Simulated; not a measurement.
# Ag4Na4O4, r2SCAN: a self-consistent calculation at fixed positions

Program: an electronic-structure code (development build), plane waves with its own PAW datasets. The cell matches entry 1509474 of the Crystallography Open Database, at 1.023 times its volume per atom.

## Input

Lengths are in Å, energies in eV and positions fractional. Keys for the starting density, mixing and convergence are left out.

```yaml
crystal:
  lattice:
    - [0.0, 0.0, 4.652477]
    - [4.796576, -4.796576, 2.326239]
    - [4.796576, 4.796576, -2.326239]
  atoms:
    - { symbol: Ag, position: [0.1558, 0.0, 0.3116] }
    - { symbol: Ag, position: [0.1558, 0.6884, 0.0] }
    - { symbol: Ag, position: [0.8442, 0.0, 0.6884] }
    - { symbol: Ag, position: [0.8442, 0.3116, 0.0] }
    - { symbol: Na, position: [0.5, 0.6595, 0.6595] }
    - { symbol: Na, position: [0.1595, 0.3405, 0.6595] }
    - { symbol: Na, position: [0.5, 0.3405, 0.3405] }
    - { symbol: Na, position: [0.8405, 0.6595, 0.3405] }
    - { symbol: O, position: [0.0, 0.3068, 0.3068] }
    - { symbol: O, position: [0.3068, 0.6932, 0.3068] }
    - { symbol: O, position: [0.0, 0.6932, 0.6932] }
    - { symbol: O, position: [0.6932, 0.3068, 0.6932] }
kpoints:
  mp_grid: { grid: [4, 3, 3], shift: [0.0, 0.5, 0.5] }
magnetization:
  spin_polarized: false
scf:
  occupations: { method: cold, width: 0.0682 }
  lower_state_search: "off"
hamiltonian:
  pseudopotentials: { kind: paw }
  xc: r2scan
basis:
  ecutwfc: 500
```

## Result

- Free energy: -38644.9381 eV per cell, -3220.4115 eV per atom (its zero depends on the PAW datasets)
- Energy extrapolated to zero smearing: -38644.9381 eV per cell
- Valence electrons: 136
- k-points at the start of the run: 14
- Spin: not polarised

Electrons near each atom are the smooth valence density's integral over a sphere (radii in Å: Ag 1.40, Na 1.40, O 0.95). The spheres may overlap, only waves up to 11 Å⁻¹ are summed, and the values aren't ionic charges.

| Atom | Electrons |
|---|---|
| Ag 1 | 18.15 |
| Ag 2 | 18.15 |
| Ag 3 | 18.15 |
| Ag 4 | 18.15 |
| Na 5 | 8.39 |
| Na 6 | 8.39 |
| Na 7 | 8.39 |
| Na 8 | 8.39 |
| O 9 | 5.64 |
| O 10 | 5.64 |
| O 11 | 5.64 |
| O 12 | 5.64 |

Long-wave Fourier components of the smooth valence density, as the integral over the cell of the density times exp(-iG·r), in electrons:

| h k l | d, Å | Re | Im |
|---|---|---|---|
| 0 0 1 | 6.783 | -4.37 | 0.00 |
| 0 1 0 | 6.783 | -4.37 | 0.00 |
| 0 1 1 | 4.797 | -12.4 | 0.00 |
| 0 1 -1 | 4.797 | -12.4 | 0.00 |
| 1 0 0 | 4.186 | 34.0 | 0.00 |
| 1 0 -1 | 4.186 | 34.0 | 0.00 |
| 1 1 0 | 4.186 | 34.0 | 0.00 |
| 1 1 -1 | 4.186 | 34.0 | 0.00 |
| 0 0 2 | 3.392 | -18.5 | 0.00 |
| 0 2 0 | 3.392 | -18.5 | 0.00 |
| 1 -1 -1 | 3.154 | -8.26 | 0.00 |
| 1 0 1 | 3.154 | -8.26 | 0.00 |
| 1 0 -2 | 3.154 | -8.26 | 0.00 |
| 1 1 1 | 3.154 | -8.26 | 0.00 |

This state isn't known to be the ground state.
